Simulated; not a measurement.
# K2Ag2Br2S6, a composed functional: a self-consistent calculation at fixed positions

Program: an electronic-structure code (development build), plane waves with its own PAW datasets. The cell is a known structure type with other elements put in, then strained and with its atoms displaced. It was generated, and needn't be a real material.

## Input

Lengths are in Å, energies in eV and positions fractional. Keys for the starting density, mixing and convergence are left out.

```yaml
crystal:
  lattice:
    - [4.131392, -0.022835, 0.056893]
    - [2.105061, -7.286364, 0.037511]
    - [-0.146135, 0.013506, -10.778863]
  atoms:
    - { symbol: K, position: [0.728595, 0.540889, 0.757435] }
    - { symbol: K, position: [0.314517, 0.446128, 0.278238] }
    - { symbol: Ag, position: [0.539523, 0.084744, 0.741435] }
    - { symbol: Ag, position: [0.598198, 0.868165, 0.234917] }
    - { symbol: Br, position: [0.945449, 0.993752, 0.993346] }
    - { symbol: Br, position: [0.988847, 0.995774, 0.521736] }
    - { symbol: S, position: [0.018826, 0.866995, 0.756916] }
    - { symbol: S, position: [0.97411, 0.145404, 0.274461] }
    - { symbol: S, position: [0.382559, 0.244068, 0.968219] }
    - { symbol: S, position: [0.657609, 0.716491, 0.429363] }
    - { symbol: S, position: [0.581114, 0.752475, 0.038164] }
    - { symbol: S, position: [0.46967, 0.235554, 0.500044] }
kpoints:
  mp_grid: { grid: [5, 3, 2], shift: [0.5, 0.5, 0.5] }
magnetization:
  spin_polarized: false
scf:
  occupations: { method: fermi_dirac }
  lower_state_search: "off"
hamiltonian:
  pseudopotentials: { kind: paw }
  xc: { exchange: r2scan, correlation: pbesol }
basis:
  ecutwfc: 500
```

## Result

- Free energy: -29361.9795 eV per cell, -2446.8316 eV per atom (its zero depends on the PAW datasets)
- Energy extrapolated to zero smearing: -29361.8294 eV per cell
- Valence electrons: 106
- k-points at the start of the run: 15
- Spin: not polarised

Electrons near each atom are the smooth valence density's integral over a sphere (radii in Å: K 1.40, Ag 1.40, Br 1.40, S 1.32). The spheres may overlap, only waves up to 11 Å⁻¹ are summed, and the values aren't ionic charges.

| Atom | Electrons |
|---|---|
| K 1 | 7.81 |
| K 2 | 7.88 |
| Ag 3 | 18.13 |
| Ag 4 | 18.09 |
| Br 5 | 5.85 |
| Br 6 | 5.88 |
| S 7 | 5.33 |
| S 8 | 5.05 |
| S 9 | 5.04 |
| S 10 | 5.13 |
| S 11 | 5.16 |
| S 12 | 5.08 |

Long-wave Fourier components of the smooth valence density, as its integral over the cell times exp(-iG·r), in electrons:

| h k l | d, Å | Re | Im |
|---|---|---|---|
| 0 0 1 | 10.776 | -0.67 | -1.36 |
| 0 1 0 | 7.275 | 30.2 | 3.48 |
| 0 1 -1 | 6.036 | -11.6 | -1.33 |
| 0 1 1 | 6.023 | 15.0 | 8.12 |
| 0 0 2 | 5.388 | -29.4 | 2.54 |
| 0 1 -2 | 4.334 | -10.9 | 2.33 |
| 0 1 2 | 4.325 | -5.07 | -10.8 |
| 1 1 0 | 3.985 | -20.2 | 9.46 |
| 1 0 0 | 3.962 | -26.3 | 16.2 |
| 1 1 -1 | 3.770 | 6.25 | -6.70 |
| 1 0 -1 | 3.750 | 2.66 | -0.91 |
| 1 1 1 | 3.705 | -10.7 | 2.19 |
| 1 0 1 | 3.688 | -4.38 | 1.02 |
| 0 2 0 | 3.637 | 7.94 | 0.88 |

This state isn't known to be the ground state.
